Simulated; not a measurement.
# Y4O8Mn4, PBE +U: a self-consistent calculation at fixed positions

Program: an electronic-structure code (development build), plane waves with its own PAW datasets. The cell is a known structure type with other elements put in, at an estimated volume. It was generated, and needn't be a real material.

## Input

Lengths are in Å, energies in eV and positions fractional. Keys for the starting density, mixing and convergence are left out.

```yaml
crystal:
  lattice:
    - [1.76217401, 3.05217132, 11.35675522]
    - [-1.76217401, 3.05217132, 0.0]
    - [1.76217401, 3.05217132, -11.35675522]
  atoms:
    - { symbol: "Y", position: [0.0, 0.0, 0.0] }
    - { symbol: "Y", position: [0.5, 0.0, 0.5] }
    - { symbol: "Y", position: [0.25, 0.0, 0.75] }
    - { symbol: "Y", position: [0.75, 0.0, 0.25] }
    - { symbol: O, position: [0.2119, 0.3334, 0.1214] }
    - { symbol: O, position: [0.7119, 0.3334, 0.6214] }
    - { symbol: O, position: [0.12855, 0.6667, 0.53805] }
    - { symbol: O, position: [0.62855, 0.6667, 0.03805] }
    - { symbol: O, position: [0.3714, 0.3334, 0.9619] }
    - { symbol: O, position: [0.8714, 0.3334, 0.4619] }
    - { symbol: O, position: [0.2881, 0.6667, 0.3786] }
    - { symbol: O, position: [0.7881, 0.6667, 0.8786] }
    - { symbol: Mn, position: [0.29165, 0.3334, 0.04165], spin: 4.5 }
    - { symbol: Mn, position: [0.79165, 0.3334, 0.54165], spin: 4.5 }
    - { symbol: Mn, position: [0.2083, 0.6667, 0.4583], spin: -4.5 }
    - { symbol: Mn, position: [0.7083, 0.6667, 0.9583], spin: -4.5 }
kpoints:
  mp_grid: { grid: [3, 6, 3], shift: [0.0, 0.0, 0.0] }
magnetization:
  spin_polarized: true
scf:
  occupations: { method: fermi_dirac }
hamiltonian:
  pseudopotentials: { kind: paw }
  xc: pbe
  hubbard:
    projectors: all-electron-ortho-atomic
    sites: [{ species: Mn, l: d, u_eff: 4.57 }]
basis:
  ecutwfc: 420
```

## Result

- Free energy: -35541.8623 eV per cell, -2221.3664 eV per atom (its zero depends on the PAW datasets)
- Energy extrapolated to zero smearing: -35541.8473 eV per cell
- Valence electrons: 152
- k-points at the start of the run: 28
- Spin: collinear
- Total spin moment of the cell: about 0.0 μB

Electrons near each atom are the smooth valence density's integral over a sphere (radii in Å: Y 1.40, O 0.95, Mn 1.40). The spheres may overlap, only waves up to 11 Å⁻¹ are summed, and the values aren't ionic charges. The spin moments are the program's own, from other spheres that don't overlap.

| Atom | Electrons | Spin moment, μB |
|---|---|---|
| Y 1 | 9.07 | 0.00 |
| Y 2 | 9.07 | 0.00 |
| Y 3 | 9.07 | 0.00 |
| Y 4 | 9.07 | 0.00 |
| O 5 | 5.81 | -0.01 |
| O 6 | 5.81 | -0.01 |
| O 7 | 5.81 | 0.01 |
| O 8 | 5.81 | 0.01 |
| O 9 | 5.81 | -0.01 |
| O 10 | 5.81 | -0.01 |
| O 11 | 5.81 | 0.01 |
| O 12 | 5.81 | 0.01 |
| Mn 13 | 14.83 | 3.38 |
| Mn 14 | 14.83 | 3.38 |
| Mn 15 | 14.83 | -3.38 |
| Mn 16 | 14.83 | -3.38 |

Long-wave Fourier components of the smooth valence density, as its integral over the cell times exp(-iG·r), in electrons:

| h k l | d, Å | Re | Im |
|---|---|---|---|
| 2 0 -2 | 5.678 | -0.06 | 0.00 |
| 0 1 0 | 3.052 | -17.5 | 0.01 |
| 1 0 1 | 3.052 | -17.5 | -0.01 |
| 1 1 1 | 3.052 | -17.5 | 0.00 |
| 1 1 -1 | 2.948 | -52.1 | 0.02 |
| 0 0 2 | 2.948 | 52.1 | 0.01 |
| 1 -1 -1 | 2.948 | 52.1 | 0.02 |
| 2 0 0 | 2.948 | -52.1 | -0.01 |
| 0 1 2 | 2.948 | -52.1 | 0.00 |
| 2 1 0 | 2.948 | 52.1 | 0.00 |
| 4 0 -4 | 2.839 | 37.5 | 0.00 |
| 1 0 -3 | 2.688 | 30.5 | 0.00 |
| 2 1 -2 | 2.688 | 30.5 | 0.00 |
| 2 -1 -2 | 2.688 | 30.5 | 0.00 |

This state isn't known to be the ground state.
